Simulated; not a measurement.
# Bi2Ba2Ag2, PBE: a self-consistent calculation at fixed positions

Program: an electronic-structure code (development build), plane waves with its own PAW datasets. The cell matches entry 1509219 of the Crystallography Open Database, at 0.992 times its volume per atom.

## Input

Lengths are in Å, energies in eV and positions fractional. Keys for the starting density, mixing and convergence are left out.

```yaml
crystal:
  lattice:
    - [2.469951, 4.278077, 0.0]
    - [-2.469951, 4.278077, 0.0]
    - [0.0, 0.0, 9.121815]
  atoms:
    - { symbol: Bi, position: [0.3333, 0.3334, 0.75] }
    - { symbol: Bi, position: [0.6666, 0.6667, 0.25] }
    - { symbol: Ba, position: [0.3333, 0.3334, 0.25] }
    - { symbol: Ba, position: [0.6666, 0.6667, 0.75] }
    - { symbol: Ag, position: [0.0, 0.0, 0.0] }
    - { symbol: Ag, position: [0.0, 0.0, 0.5] }
kpoints:
  mp_grid: { grid: [4, 4, 2], shift: [0.0, 0.0, 0.0] }
magnetization:
  spin_polarized: false
scf:
  occupations: { method: methfessel_paxton, width: 0.0349 }
  lower_state_search: "off"
hamiltonian:
  pseudopotentials: { kind: paw }
  xc: pbe
basis:
  ecutwfc: 420
```

## Result

- Free energy: -51870.3474 eV per cell, -8645.0579 eV per atom (its zero depends on the PAW datasets)
- Energy extrapolated to zero smearing: -51870.3472 eV per cell
- Valence electrons: 88
- k-points at the start of the run: 14
- Spin: not polarised

Electrons near each atom are the smooth valence density's integral over a sphere (radii in Å: Bi 1.40, Ba 1.40, Ag 1.40). The spheres may overlap, only waves up to 11 Å⁻¹ are summed, and the values aren't ionic charges.

| Atom | Electrons |
|---|---|
| Bi 1 | 13.07 |
| Bi 2 | 13.07 |
| Ba 3 | 7.61 |
| Ba 4 | 7.61 |
| Ag 5 | 17.88 |
| Ag 6 | 17.88 |

Long-wave Fourier components of the smooth valence density, as its integral over the cell times exp(-iG·r), in electrons:

| h k l | d, Å | Re | Im |
|---|---|---|---|
| 0 0 2 | 4.561 | -2.89 | 0.00 |
| 0 1 0 | 4.278 | 14.5 | 0.01 |
| 1 0 0 | 4.278 | 14.5 | -0.01 |
| 1 1 0 | 4.278 | 14.5 | 0.00 |
| 0 1 1 | 3.873 | 8.64 | 0.00 |
| 0 1 -1 | 3.873 | -8.64 | 0.00 |
| 1 0 1 | 3.873 | 8.64 | 0.00 |
| 1 0 -1 | 3.873 | -8.64 | 0.00 |
| 1 1 1 | 3.873 | -8.64 | 0.00 |
| 1 1 -1 | 3.873 | 8.64 | 0.00 |
| 0 1 2 | 3.120 | 37.9 | 0.00 |
| 0 1 -2 | 3.120 | 37.9 | 0.00 |
| 1 0 2 | 3.120 | 37.9 | 0.00 |
| 1 0 -2 | 3.120 | 37.9 | 0.00 |

This state isn't known to be the ground state.
